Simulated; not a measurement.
# Ru16Nd8, PBE: a self-consistent calculation at fixed positions

Program: an electronic-structure code (development build), plane waves with its own PAW datasets. The cell is disordered. It was generated, and needn't be a real material.

## Input

Lengths are in Å, energies in eV and positions fractional. Keys for the starting density, mixing and convergence are left out.

```yaml
crystal:
  lattice:
    - [9.619052, 0.079432, 2.34573]
    - [-1.378548, 7.04121, -1.895872]
    - [-0.702188, 0.26867, 6.889616]
  atoms:
    - { symbol: Ru, position: [0.789463, 0.622779, 0.007534] }
    - { symbol: Ru, position: [0.455332, 0.411325, 0.389111] }
    - { symbol: Ru, position: [0.527515, 0.585442, 0.045776] }
    - { symbol: Ru, position: [0.081941, 0.692738, 0.027902] }
    - { symbol: Ru, position: [0.961479, 0.512907, 0.351016] }
    - { symbol: Ru, position: [0.67867, 0.881112, 0.954423] }
    - { symbol: Ru, position: [0.384318, 0.789303, 0.482979] }
    - { symbol: Ru, position: [0.944805, 0.94741, 0.065177] }
    - { symbol: Ru, position: [0.349608, 0.304131, 0.929809] }
    - { symbol: Ru, position: [0.467962, 0.925574, 0.820587] }
    - { symbol: Ru, position: [0.304204, 0.978401, 0.132299] }
    - { symbol: Ru, position: [0.28029, 0.616695, 0.16778] }
    - { symbol: Ru, position: [0.712849, 0.421615, 0.499603] }
    - { symbol: Ru, position: [0.126636, 0.828516, 0.380731] }
    - { symbol: Ru, position: [0.615233, 0.245586, 0.781376] }
    - { symbol: Ru, position: [0.955859, 0.469709, 0.754813] }
    - { symbol: Nd, position: [0.82564, 0.254922, 0.045758] }
    - { symbol: Nd, position: [0.892757, 0.791523, 0.667376] }
    - { symbol: Nd, position: [0.662611, 0.742599, 0.388533] }
    - { symbol: Nd, position: [0.857553, 0.135859, 0.496547] }
    - { symbol: Nd, position: [0.559637, 0.0807, 0.301548] }
    - { symbol: Nd, position: [0.141739, 0.256159, 0.248659] }
    - { symbol: Nd, position: [0.245212, 0.49467, 0.688242] }
    - { symbol: Nd, position: [0.196507, 0.953363, 0.770798] }
kpoints:
  mp_grid: { grid: [2, 3, 3], shift: [0.0, 0.0, 0.0] }
magnetization:
  spin_polarized: false
scf:
  occupations: { method: cold, width: 0.0773 }
  lower_state_search: "off"
hamiltonian:
  pseudopotentials: { kind: paw }
  xc: pbe
basis:
  ecutwfc: 420
```

## Result

- Free energy: -152686.3231 eV per cell, -6361.9301 eV per atom (its zero depends on the PAW datasets)
- Energy extrapolated to zero smearing: -152686.2959 eV per cell
- Valence electrons: 368
- k-points at the start of the run: 10
- Spin: not polarised

Electrons near each atom are the smooth valence density's integral over a sphere (radii in Å: Ru 1.40, Nd 1.40). The spheres may overlap, only waves up to 11 Å⁻¹ are summed, and the values aren't ionic charges.

| Atom | Electrons |
|---|---|
| Ru 1 | 15.36 |
| Ru 2 | 14.99 |
| Ru 3 | 15.23 |
| Ru 4 | 15.37 |
| Ru 5 | 15.24 |
| Ru 6 | 15.34 |
| Ru 7 | 15.27 |
| Ru 8 | 15.27 |
| Ru 9 | 15.15 |
| Ru 10 | 15.17 |
| Ru 11 | 15.25 |
| Ru 12 | 15.30 |
| Ru 13 | 15.26 |
| Ru 14 | 15.33 |
| Ru 15 | 14.99 |
| Ru 16 | 15.30 |
| Nd 17 | 11.81 |
| Nd 18 | 11.95 |
| Nd 19 | 11.87 |
| Nd 20 | 11.80 |
| Nd 21 | 11.82 |
| Nd 22 | 11.80 |
| Nd 23 | 11.71 |
| Nd 24 | 11.87 |

Long-wave Fourier components of the smooth valence density, as its integral over the cell times exp(-iG·r), in electrons:

| h k l | d, Å | Re | Im |
|---|---|---|---|
| 1 0 0 | 9.584 | -4.90 | 1.80 |
| 0 1 0 | 7.108 | -15.4 | 34.3 |
| 0 0 1 | 6.762 | 27.8 | -18.0 |
| 1 -1 0 | 6.396 | -24.6 | -21.5 |
| 1 0 1 | 5.792 | -17.3 | -7.70 |
| 0 1 -1 | 5.385 | 4.68 | 6.24 |
| 1 0 -1 | 5.292 | 16.4 | -0.38 |
| 1 -1 1 | 5.257 | 30.1 | -12.5 |
| 1 1 0 | 5.205 | 6.12 | 5.22 |
| 2 0 0 | 4.792 | -3.14 | 15.5 |
| 0 1 1 | 4.524 | 25.5 | 16.1 |
| 2 -1 0 | 4.434 | -11.5 | -11.5 |
| 1 1 -1 | 4.282 | -11.8 | 30.6 |
| 1 -1 -1 | 4.209 | 12.2 | 11.0 |

This state isn't known to be the ground state.
